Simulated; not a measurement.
# GaNi, LDA: a self-consistent calculation at fixed positions

Program: an electronic-structure code (development build), plane waves with its own PAW datasets. The cell is a known structure type with other elements put in, then strained and with its atoms displaced. It was generated, and needn't be a real material.

## Input

Lengths are in Å, energies in eV and positions fractional. Keys for the starting density, mixing and convergence are left out.

```yaml
crystal:
  lattice:
    - [2.846523, -0.024869, 0.009461]
    - [-0.024869, 2.995325, -0.023435]
    - [0.009461, -0.023435, 2.744424]
  atoms:
    - { symbol: Ga, position: [0.550249, 0.479395, 0.565717] }
    - { symbol: Ni, position: [0.911569, 0.899929, 0.050438] }
kpoints:
  mp_grid: { grid: [6, 6, 7], shift: [0.5, 0.5, 0.5] }
magnetization:
  spin_polarized: false
scf:
  occupations: { method: fermi_dirac, width: 0.0286 }
  lower_state_search: "off"
hamiltonian:
  pseudopotentials: { kind: paw }
  xc: lda
basis:
  ecutwfc: 420
```

## Result

- Free energy: -9480.4712 eV per cell, -4740.2356 eV per atom (its zero depends on the PAW datasets)
- Energy extrapolated to zero smearing: -9480.4702 eV per cell
- Valence electrons: 31
- k-points at the start of the run: 126
- Spin: not polarised

Electrons near each atom are the smooth valence density's integral over a sphere (radii in Å: Ga 1.40, Ni 1.38). The spheres may overlap, only waves up to 11 Å⁻¹ are summed, and the values aren't ionic charges.

| Atom | Electrons |
|---|---|
| Ga 1 | 12.79 |
| Ni 2 | 18.23 |

Long-wave Fourier components of the smooth valence density, as its integral over the cell times exp(-iG·r), in electrons:

| h k l | d, Å | Re | Im |
|---|---|---|---|
| 0 1 0 | 2.995 | 2.02 | 6.92 |
| 1 0 0 | 2.846 | 2.89 | 9.84 |
| 0 0 1 | 2.744 | 4.50 | -0.59 |
| 1 -1 0 | 2.081 | 17.2 | -3.87 |
| 1 1 0 | 2.046 | 10.9 | 8.55 |
| 0 1 -1 | 2.040 | 12.2 | 12.2 |
| 0 1 1 | 2.007 | 16.6 | 1.29 |
| 1 0 1 | 1.982 | 15.2 | -2.11 |
| 1 0 -1 | 1.969 | 13.4 | 8.56 |
| 1 -1 1 | 1.671 | 4.31 | 1.13 |
| 1 -1 -1 | 1.645 | 2.60 | 2.29 |
| 1 1 -1 | 1.645 | -5.11 | 7.37 |
| 1 1 1 | 1.635 | 0.78 | 9.88 |
| 0 2 0 | 1.497 | 7.57 | 8.80 |

This state isn't known to be the ground state.
